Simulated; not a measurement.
# Si2LaPt2, a composed functional: a self-consistent calculation at fixed positions

Program: an electronic-structure code (development build), plane waves with its own PAW datasets. The cell is a known structure type with other elements put in, at an estimated volume. It was generated, and needn't be a real material.

## Input

Lengths are in Å, energies in eV and positions fractional. Keys for the starting density, mixing and convergence are left out.

```yaml
crystal:
  lattice:
    - [0.0, 4.457286, 0.0]
    - [4.457286, 0.0, 0.0]
    - [2.228643, 2.228643, -5.201747]
  atoms:
    - { symbol: Si, position: [0.383, 0.383, 0.234] }
    - { symbol: Si, position: [0.617, 0.617, 0.766] }
    - { symbol: La, position: [0.0, 0.0, 0.0] }
    - { symbol: Pt, position: [0.75, 0.25, 0.5] }
    - { symbol: Pt, position: [0.25, 0.75, 0.5] }
kpoints:
  mp_grid: { grid: [3, 3, 2], shift: [0, 0, 0] }
magnetization:
  spin_polarized: false
scf:
  occupations: { method: gaussian, width: 0.2435 }
hamiltonian:
  pseudopotentials: { kind: paw }
  xc:
    exchange: hjs_pbesol
    correlation: pbesol
    exx: { coeff: 0.219, omega: 0.176 }
basis:
  ecutwfc: 420
```

## Result

The hybrid ran on the mesh above. Its free energy and density were then corrected to a 5×5×4 mesh, by adding the change that a PBEsol run showed between the two meshes.

- Free energy: -32276.1562 eV per cell, -6455.2312 eV per atom (its zero depends on the PAW datasets)
- Valence electrons: 55
- k-points at the start of the run: 8
- Spin: not polarised

Electrons near each atom are the smooth valence density's integral over a sphere (radii in Å: Si 1.40, La 1.40, Pt 1.40). The spheres may overlap, only waves up to 11 Å⁻¹ are summed, and the values aren't ionic charges.

| Atom | Electrons |
|---|---|
| Si 1 | 3.33 |
| Si 2 | 3.33 |
| La 3 | 8.08 |
| Pt 4 | 16.96 |
| Pt 5 | 16.96 |

Long-wave Fourier components of the smooth valence density, as its integral over the cell times exp(-iG·r), in electrons:

| h k l | d, Å | Re | Im |
|---|---|---|---|
| 0 0 1 | 5.202 | -22.2 | 0.00 |
| 0 1 0 | 4.097 | 3.07 | 0.00 |
| 0 1 1 | 4.097 | 3.07 | 0.00 |
| 1 0 0 | 4.097 | 3.07 | 0.00 |
| 1 0 1 | 4.097 | 3.07 | 0.00 |
| 1 1 1 | 3.152 | -16.2 | 0.00 |
| 1 -1 0 | 3.152 | -16.2 | 0.00 |
| 0 1 2 | 2.737 | 4.12 | 0.00 |
| 0 1 -1 | 2.737 | 4.13 | 0.00 |
| 1 0 2 | 2.737 | 4.12 | 0.00 |
| 1 0 -1 | 2.737 | 4.13 | 0.00 |
| 1 1 0 | 2.696 | 22.8 | 0.00 |
| 1 1 2 | 2.696 | 22.8 | 0.00 |
| 1 -1 1 | 2.696 | 22.8 | 0.00 |

This state isn't known to be the ground state.
